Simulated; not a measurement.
# Si2As2Ta2, PBE: a self-consistent calculation at fixed positions

Program: an electronic-structure code (development build), plane waves with its own PAW datasets. The cell matches entry 9008349 of the Crystallography Open Database, at 1.045 times its volume per atom.

## Input

Lengths are in Å, energies in eV and positions fractional. Keys for the starting density, mixing and convergence are left out.

```yaml
crystal:
  lattice:
    - [3.550275, 0.0, 0.0]
    - [0.0, 3.550275, 0.0]
    - [0.0, 0.0, 7.972137]
  atoms:
    - { symbol: Si, position: [0.0, 0.0, 0.0] }
    - { symbol: Si, position: [0.5, 0.5, 0.0] }
    - { symbol: As, position: [0.5, 0.0, 0.609] }
    - { symbol: As, position: [0.0, 0.5, 0.391] }
    - { symbol: Ta, position: [0.5, 0.0, 0.256] }
    - { symbol: Ta, position: [0.0, 0.5, 0.744] }
kpoints:
  mp_grid: { grid: [5, 5, 3], shift: [0.0, 0.0, 0.5] }
magnetization:
  spin_polarized: false
scf:
  occupations: { method: fermi_dirac }
  lower_state_search: "off"
hamiltonian:
  pseudopotentials: { kind: paw }
  xc: pbe
basis:
  ecutwfc: 420
```

## Result

- Free energy: -30851.4346 eV per cell, -5141.9058 eV per atom (its zero depends on the PAW datasets)
- Energy extrapolated to zero smearing: -30851.4034 eV per cell
- Valence electrons: 64
- k-points at the start of the run: 12
- Spin: not polarised

Electrons near each atom are the smooth valence density's integral over a sphere (radii in Å: Si 1.40, As 1.40, Ta 1.40). The spheres may overlap, only waves up to 11 Å⁻¹ are summed, and the values aren't ionic charges.

| Atom | Electrons |
|---|---|
| Si 1 | 3.72 |
| Si 2 | 3.72 |
| As 3 | 14.23 |
| As 4 | 14.23 |
| Ta 5 | 11.22 |
| Ta 6 | 11.22 |

Long-wave Fourier components of the smooth valence density, as its integral over the cell times exp(-iG·r), in electrons:

| h k l | d, Å | Re | Im |
|---|---|---|---|
| 0 0 1 | 7.972 | -15.9 | 0.00 |
| 0 0 2 | 3.986 | -8.56 | 0.00 |
| 0 1 1 | 3.243 | 0.00 | -0.94 |
| 0 1 -1 | 3.243 | 0.00 | 0.94 |
| 1 0 1 | 3.243 | 0.00 | 0.94 |
| 1 0 -1 | 3.243 | 0.00 | -0.94 |
| 0 0 3 | 2.657 | 11.1 | 0.00 |
| 0 1 2 | 2.651 | 0.00 | -17.3 |
| 0 1 -2 | 2.651 | 0.00 | 17.3 |
| 1 0 2 | 2.651 | 0.00 | 17.3 |
| 1 0 -2 | 2.651 | 0.00 | -17.3 |
| 1 1 0 | 2.510 | -26.8 | 0.00 |
| 1 -1 0 | 2.510 | -26.8 | 0.00 |
| 1 1 1 | 2.394 | 14.3 | 0.00 |

This state isn't known to be the ground state.
